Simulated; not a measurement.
# Ag2InLa, r2SCAN: a self-consistent calculation at fixed positions

Program: an electronic-structure code (development build), plane waves with its own PAW datasets. The cell matches entry 1509645 of the Crystallography Open Database, at 0.989 times its volume per atom.

## Input

Lengths are in Å, energies in eV and positions fractional. Keys for the starting density, mixing and convergence are left out.

```yaml
crystal:
  lattice:
    - [0.0, 3.565115, 3.565115]
    - [3.565115, 0.0, 3.565115]
    - [3.565115, 3.565115, 0.0]
  atoms:
    - { symbol: Ag, position: [0.25, 0.25, 0.25] }
    - { symbol: Ag, position: [0.75, 0.75, 0.75] }
    - { symbol: In, position: [0.0, 0.0, 0.0] }
    - { symbol: La, position: [0.5, 0.5, 0.5] }
kpoints:
  mp_grid: { grid: [5, 5, 5], shift: [0.0, 0.0, 0.0] }
magnetization:
  spin_polarized: false
scf:
  occupations: { method: fermi_dirac }
  lower_state_search: "off"
hamiltonian:
  pseudopotentials: { kind: paw }
  xc: r2scan
basis:
  ecutwfc: 500
```

## Result

- Free energy: -27085.9866 eV per cell, -6771.4967 eV per atom (its zero depends on the PAW datasets)
- Energy extrapolated to zero smearing: -27085.9609 eV per cell
- Valence electrons: 62
- k-points at the start of the run: 10
- Spin: not polarised

Electrons near each atom are the smooth valence density's integral over a sphere (radii in Å: Ag 1.40, In 1.40, La 1.40). The spheres may overlap, only waves up to 11 Å⁻¹ are summed, and the values aren't ionic charges.

| Atom | Electrons |
|---|---|
| Ag 1 | 18.14 |
| Ag 2 | 18.14 |
| In 3 | 11.46 |
| La 4 | 8.25 |

Long-wave Fourier components of the smooth valence density, as its integral over the cell times exp(-iG·r), in electrons:

| h k l | d, Å | Re | Im |
|---|---|---|---|
| 0 0 1 | 4.117 | 3.41 | 0.00 |
| 0 1 0 | 4.117 | 3.41 | 0.00 |
| 1 0 0 | 4.117 | 3.41 | 0.00 |
| 1 1 1 | 4.117 | 3.41 | 0.00 |
| 0 1 1 | 3.565 | -14.4 | 0.00 |
| 1 0 1 | 3.565 | -14.4 | 0.00 |
| 1 1 0 | 3.565 | -14.4 | 0.00 |
| 1 2 1 | 2.521 | 30.9 | 0.00 |
| 2 1 1 | 2.521 | 30.9 | 0.00 |
| 0 1 -1 | 2.521 | 30.9 | 0.00 |
| 1 0 -1 | 2.521 | 30.9 | 0.00 |
| 1 1 2 | 2.521 | 30.9 | 0.00 |
| 1 -1 0 | 2.521 | 30.9 | 0.00 |
| 0 1 2 | 2.150 | 3.39 | 0.00 |

This state isn't known to be the ground state.
